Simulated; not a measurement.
# CrF6MgS2Pt4, PBE: a self-consistent calculation at fixed positions

Program: an electronic-structure code (development build), plane waves with its own PAW datasets. The cell is a stack of two films. It was generated, and needn't be a real material.

## Input

Lengths are in Å, energies in eV and positions fractional. Keys for the starting density, mixing and convergence are left out.

```yaml
crystal:
  lattice:
    - [5.149619, 0.070348, 0.015846]
    - [0.069063, 5.106067, 0.120441]
    - [0.027355, 0.211785, 8.962818]
  atoms:
    - { symbol: Cr, position: [0.358527, 0.960676, 0.146352] }
    - { symbol: F, position: [0.170056, 0.264624, 0.09056] }
    - { symbol: F, position: [0.090594, 0.790368, 0.167505] }
    - { symbol: F, position: [0.856137, 0.386111, 0.37588] }
    - { symbol: F, position: [0.541328, 0.656962, 0.16937] }
    - { symbol: F, position: [0.651874, 0.124806, 0.079356] }
    - { symbol: F, position: [0.362293, 0.090652, 0.335136] }
    - { symbol: Mg, position: [0.873862, 0.475017, 0.134277] }
    - { symbol: S, position: [0.339041, 0.693664, 0.543708] }
    - { symbol: S, position: [0.878139, 0.200752, 0.8096] }
    - { symbol: Pt, position: [0.599656, 0.923647, 0.658414] }
    - { symbol: Pt, position: [0.062039, 0.422043, 0.675166] }
    - { symbol: Pt, position: [0.093993, 0.989569, 0.924208] }
    - { symbol: Pt, position: [0.596669, 0.427959, 0.919348] }
kpoints:
  mp_grid: { grid: [4, 4, 2], shift: [0.0, 0.0, 0.0] }
magnetization:
  spin_polarized: false
scf:
  occupations: { method: fermi_dirac }
  lower_state_search: "off"
hamiltonian:
  pseudopotentials: { kind: paw }
  xc: pbe
basis:
  ecutwfc: 420
```

## Result

- Free energy: -62038.4986 eV per cell, -4431.3213 eV per atom (its zero depends on the PAW datasets)
- Energy extrapolated to zero smearing: -62038.2578 eV per cell
- Valence electrons: 150
- k-points at the start of the run: 20
- Spin: not polarised

Electrons near each atom are the smooth valence density's integral over a sphere (radii in Å: Cr 1.40, F 0.96, Mg 1.40, S 1.32, Pt 1.40). The spheres may overlap, only waves up to 11 Å⁻¹ are summed, and the values aren't ionic charges.

| Atom | Electrons |
|---|---|
| Cr 1 | 15.66 |
| F 2 | 6.82 |
| F 3 | 6.85 |
| F 4 | 6.61 |
| F 5 | 6.76 |
| F 6 | 6.78 |
| F 7 | 6.62 |
| Mg 8 | 9.68 |
| S 9 | 5.48 |
| S 10 | 7.99 |
| Pt 11 | 16.87 |
| Pt 12 | 17.36 |
| Pt 13 | 17.63 |
| Pt 14 | 17.11 |

Long-wave Fourier components of the smooth valence density, as its integral over the cell times exp(-iG·r), in electrons:

| h k l | d, Å | Re | Im |
|---|---|---|---|
| 0 0 1 | 8.955 | 33.7 | 4.68 |
| 1 0 0 | 5.148 | -0.31 | -2.36 |
| 0 1 0 | 5.100 | 6.81 | -11.4 |
| 0 1 1 | 4.524 | 11.8 | -11.7 |
| 0 0 2 | 4.478 | -5.46 | -28.4 |
| 1 0 1 | 4.473 | -7.67 | 5.57 |
| 1 0 -1 | 4.453 | 10.8 | -8.04 |
| 0 1 -1 | 4.345 | 1.37 | -4.64 |
| 1 1 0 | 3.673 | -7.91 | -31.8 |
| 1 -1 0 | 3.575 | -20.1 | -7.33 |
| 0 1 2 | 3.446 | 16.6 | -8.76 |
| 1 1 1 | 3.444 | 13.9 | -8.15 |
| 1 0 2 | 3.387 | -7.75 | 5.09 |
| 1 0 -2 | 3.370 | 3.34 | -3.28 |

This state isn't known to be the ground state.
